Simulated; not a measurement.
# Pd2Y2O4, BLYP +U with spin-orbit coupling: a self-consistent calculation at fixed positions

Program: an electronic-structure code (development build), plane waves with its own PAW datasets. The cell is a known structure type with other elements put in, then strained and with its atoms displaced. It was generated, and needn't be a real material.

## Input

Lengths are in Å, energies in eV and positions fractional. Keys for the starting density, mixing and convergence are left out.

```yaml
crystal:
  lattice:
    - [1.705744, 3.094826, -0.004909]
    - [-1.764711, 3.12887, 0.08118]
    - [-0.29762, 0.152236, 11.912416]
  atoms:
    - { symbol: Pd, position: [0.319875, 0.335868, 0.249903], spin: 1, spin_axis: [-0.02497, 0.01277, 0.99961] }
    - { symbol: Pd, position: [0.655103, 0.710495, 0.756314], spin: -1, spin_axis: [-0.02497, 0.01277, 0.99961] }
    - { symbol: "Y", position: [0.988196, 0.00079, 0.997537] }
    - { symbol: "Y", position: [0.990341, 0.99758, 0.495587] }
    - { symbol: O, position: [0.348013, 0.32619, 0.08656] }
    - { symbol: O, position: [0.652398, 0.682375, 0.585664] }
    - { symbol: O, position: [0.321114, 0.337142, 0.419182] }
    - { symbol: O, position: [0.682044, 0.663291, 0.925856] }
kpoints:
  mp_grid: { grid: [6, 6, 2], shift: [0.5, 0.0, 0.5] }
magnetization:
  noncollinear: true
  spin_orbit: true
scf:
  occupations: { method: fermi_dirac, width: 0.0691 }
hamiltonian:
  pseudopotentials: { kind: paw_fr }
  xc: blyp
  hubbard:
    projectors: all-electron-ortho-atomic
    sites: [{ species: Pd, l: d, u_eff: 3.12 }]
basis:
  ecutwfc: 420
```

## Result

- Free energy: -23987.2077 eV per cell, -2998.4010 eV per atom (its zero depends on the PAW datasets)
- Energy extrapolated to zero smearing: -23987.1928 eV per cell
- Valence electrons: 82
- k-points at the start of the run: 72
- Spin: spinor wavefunctions
- Total spin moment of the cell: about (0.0, 0.0, 0.0) μB

Electrons near each atom are the smooth valence density's integral over a sphere (radii in Å: Pd 1.40, Y 1.40, O 0.95). The spheres may overlap, only waves up to 11 Å⁻¹ are summed, and the values aren't ionic charges. The spin moments are the program's own, under a smooth weight round each atom that overlaps its neighbours', so an atom can show some of a neighbour's spin and they needn't add up to the total.

| Atom | Electrons | Spin moment (x, y, z), μB |
|---|---|---|
| Pd 1 | 17.29 | 0.00, 0.00, 0.04 |
| Pd 2 | 17.20 | 0.00, 0.00, -0.06 |
| Y 3 | 9.13 | 0.00, 0.00, 0.00 |
| Y 4 | 9.08 | 0.00, 0.00, 0.00 |
| O 5 | 5.76 | 0.00, 0.00, 0.01 |
| O 6 | 5.72 | 0.00, 0.00, -0.01 |
| O 7 | 5.78 | 0.00, 0.00, 0.00 |
| O 8 | 5.79 | 0.00, 0.00, 0.00 |

Eigenvalues of the Hubbard occupation matrices (spin and orbital together):

- Pd 1 4d: 0.58 0.62 0.98 0.99 0.99 0.99 0.99 0.99 0.99 0.99
- Pd 2 4d: 0.58 0.64 0.98 0.99 0.99 0.99 0.99 0.99 0.99 0.99

Long-wave Fourier components of the smooth valence density, as its integral over the cell times exp(-iG·r), in electrons:

| h k l | d, Å | Re | Im |
|---|---|---|---|
| 0 0 1 | 11.899 | 0.80 | -0.38 |
| 0 0 2 | 5.949 | -2.75 | 1.31 |
| 0 0 3 | 3.966 | -1.08 | -0.23 |
| 1 1 0 | 3.111 | -13.3 | 1.95 |
| 0 1 0 | 3.052 | -6.97 | 1.48 |
| 1 1 1 | 3.028 | 25.8 | -1.61 |
| 1 0 0 | 3.005 | -10.0 | -0.14 |
| 0 1 1 | 2.997 | -29.3 | 3.47 |
| 1 1 -1 | 2.992 | -26.0 | 1.08 |
| 0 0 4 | 2.975 | 25.4 | -0.05 |
| 1 0 -1 | 2.935 | 27.0 | 2.85 |
| 0 1 -1 | 2.918 | 28.0 | -2.97 |
| 1 0 1 | 2.892 | -27.1 | -0.11 |
| 1 1 2 | 2.785 | 18.8 | -0.85 |

This state isn't known to be the ground state.
